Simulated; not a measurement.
# Ba3Cd2As4, a composed functional: a self-consistent calculation at fixed positions

Program: an electronic-structure code (development build), plane waves with its own PAW datasets. The cell is strained, with displaced atoms. It was generated, and needn't be a real material.

## Input

Lengths are in Å, energies in eV and positions fractional. Keys for the starting density, mixing and convergence are left out.

```yaml
crystal:
  lattice:
    - [0.013731, 4.487597, -0.07773]
    - [8.619645, -2.218336, -0.058357]
    - [2.876429, 0.122254, -6.69993]
  atoms:
    - { symbol: Ba, position: [0.152507, 0.266719, 0.439776] }
    - { symbol: Ba, position: [0.807595, 0.69993, 0.594029] }
    - { symbol: Ba, position: [0.942777, 0.947403, 0.018643] }
    - { symbol: Cd, position: [0.350109, 0.670274, 0.963198] }
    - { symbol: Cd, position: [0.686086, 0.333702, 0.000185] }
    - { symbol: As, position: [0.218889, 0.409584, 0.842086] }
    - { symbol: As, position: [0.761748, 0.588686, 0.16518] }
    - { symbol: As, position: [0.490929, 0.970068, 0.670129] }
    - { symbol: As, position: [0.475151, 0.005477, 0.341434] }
kpoints:
  mp_grid: { grid: [4, 3, 3], shift: [0.0, 0.5, 0.5] }
magnetization:
  spin_polarized: false
scf:
  occupations: { method: fermi_dirac }
  lower_state_search: "off"
hamiltonian:
  pseudopotentials: { kind: paw }
  xc: { exchange: r2scan, correlation: pbesol }
basis:
  ecutwfc: 500
```

## Result

- Free energy: -53966.9200 eV per cell, -5996.3244 eV per atom (its zero depends on the PAW datasets)
- Energy extrapolated to zero smearing: -53966.9103 eV per cell
- Valence electrons: 130
- k-points at the start of the run: 19
- Spin: not polarised

Electrons near each atom are the smooth valence density's integral over a sphere (radii in Å: Ba 1.40, Cd 1.40, As 1.40). The spheres may overlap, only waves up to 11 Å⁻¹ are summed, and the values aren't ionic charges.

| Atom | Electrons |
|---|---|
| Ba 1 | 7.36 |
| Ba 2 | 7.40 |
| Ba 3 | 7.43 |
| Cd 4 | 18.94 |
| Cd 5 | 18.86 |
| As 6 | 14.32 |
| As 7 | 14.29 |
| As 8 | 14.33 |
| As 9 | 14.24 |

Long-wave Fourier components of the smooth valence density, as its integral over the cell times exp(-iG·r), in electrons:

| h k l | d, Å | Re | Im |
|---|---|---|---|
| 0 1 0 | 7.888 | -9.91 | 4.61 |
| 0 0 1 | 6.664 | 30.5 | 4.83 |
| 0 1 1 | 6.567 | -34.4 | -1.25 |
| 1 -1 0 | 4.324 | -16.2 | 1.89 |
| 1 0 0 | 4.305 | -26.3 | 2.08 |
| 0 1 -1 | 4.304 | -32.6 | 3.76 |
| 0 2 1 | 4.226 | -27.6 | 1.00 |
| 0 2 0 | 3.944 | 11.7 | 5.20 |
| 1 0 1 | 3.879 | 17.1 | 2.63 |
| 1 -1 -1 | 3.764 | 20.9 | 5.00 |
| 0 1 2 | 3.643 | 1.63 | -5.40 |
| 1 -1 1 | 3.505 | -21.2 | -0.85 |
| 1 1 1 | 3.457 | 29.2 | 3.59 |
| 1 -2 0 | 3.427 | -13.0 | -3.21 |

This state isn't known to be the ground state.
